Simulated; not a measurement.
# Li4Zn2Sn2Se8, r2SCAN: a self-consistent calculation at fixed positions

Program: an electronic-structure code (development build), plane waves with its own PAW datasets. The cell is strained, with displaced atoms. It was generated, and needn't be a real material.

## Input

Lengths are in Å, energies in eV and positions fractional. Keys for the starting density, mixing and convergence are left out.

```yaml
crystal:
  lattice:
    - [6.62508, -0.132197, -0.058899]
    - [-0.13903, 7.330094, 0.126887]
    - [-0.080532, 0.15037, 8.524213]
  atoms:
    - { symbol: Li, position: [0.393304, 0.169033, 0.356904] }
    - { symbol: Li, position: [0.876935, 0.841608, 0.870276] }
    - { symbol: Li, position: [0.383766, 0.676428, 0.109085] }
    - { symbol: Li, position: [0.888427, 0.335268, 0.587164] }
    - { symbol: Zn, position: [0.370181, 0.685719, 0.608774] }
    - { symbol: Zn, position: [0.868379, 0.315742, 0.102436] }
    - { symbol: Sn, position: [0.873984, 0.818516, 0.366828] }
    - { symbol: Sn, position: [0.354035, 0.161665, 0.853453] }
    - { symbol: Se, position: [0.487937, 0.804731, 0.351498] }
    - { symbol: Se, position: [0.9858, 0.179765, 0.856211] }
    - { symbol: Se, position: [0.494076, 0.339774, 0.608067] }
    - { symbol: Se, position: [0.981316, 0.65816, 0.125318] }
    - { symbol: Se, position: [0.476841, 0.836784, 0.857579] }
    - { symbol: Se, position: [0.014214, 0.156805, 0.365259] }
    - { symbol: Se, position: [0.987905, 0.670989, 0.616552] }
    - { symbol: Se, position: [0.486041, 0.318183, 0.101837] }
kpoints:
  mp_grid: { grid: [3, 3, 2], shift: [0.0, 0.5, 0.5] }
magnetization:
  spin_polarized: false
scf:
  occupations: { method: fermi_dirac }
  lower_state_search: "off"
hamiltonian:
  pseudopotentials: { kind: paw }
  xc: r2scan
basis:
  ecutwfc: 500
```

## Result

- Free energy: -63388.6959 eV per cell, -3961.7935 eV per atom (its zero depends on the PAW datasets)
- Energy extrapolated to zero smearing: -63388.6958 eV per cell
- Valence electrons: 192
- k-points at the start of the run: 9
- Spin: not polarised

Electrons near each atom are the smooth valence density's integral over a sphere (radii in Å: Li 1.40, Zn 1.40, Sn 1.40, Se 1.40). The spheres may overlap, only waves up to 11 Å⁻¹ are summed, and the values aren't ionic charges.

| Atom | Electrons |
|---|---|
| Li 1 | 2.74 |
| Li 2 | 2.66 |
| Li 3 | 2.78 |
| Li 4 | 2.73 |
| Zn 5 | 11.13 |
| Zn 6 | 11.07 |
| Sn 7 | 12.26 |
| Sn 8 | 12.28 |
| Se 9 | 15.12 |
| Se 10 | 15.15 |
| Se 11 | 15.04 |
| Se 12 | 15.08 |
| Se 13 | 15.12 |
| Se 14 | 15.04 |
| Se 15 | 15.13 |
| Se 16 | 15.08 |

Long-wave Fourier components of the smooth valence density, as the integral over the cell of the density times exp(-iG·r), in electrons:

| h k l | d, Å | Re | Im |
|---|---|---|---|
| 0 0 1 | 8.519 | -1.03 | 0.63 |
| 0 1 0 | 7.323 | 1.07 | 1.06 |
| 1 0 0 | 6.621 | 0.90 | -3.02 |
| 0 1 1 | 5.650 | 7.06 | -22.6 |
| 0 1 -1 | 5.461 | -3.54 | -25.8 |
| 1 0 -1 | 5.272 | -17.7 | 16.8 |
| 1 0 1 | 5.184 | 16.2 | -13.7 |
| 1 -1 0 | 5.008 | 2.12 | -2.49 |
| 1 1 0 | 4.820 | -1.26 | -4.46 |
| 1 -1 -1 | 4.388 | -11.8 | -1.92 |
| 0 0 2 | 4.260 | -1.70 | 0.67 |
| 1 -1 1 | 4.250 | -11.0 | -10.0 |
| 1 1 1 | 4.213 | -6.50 | -7.22 |
| 1 1 -1 | 4.177 | -11.0 | -7.85 |

This state isn't known to be the ground state.
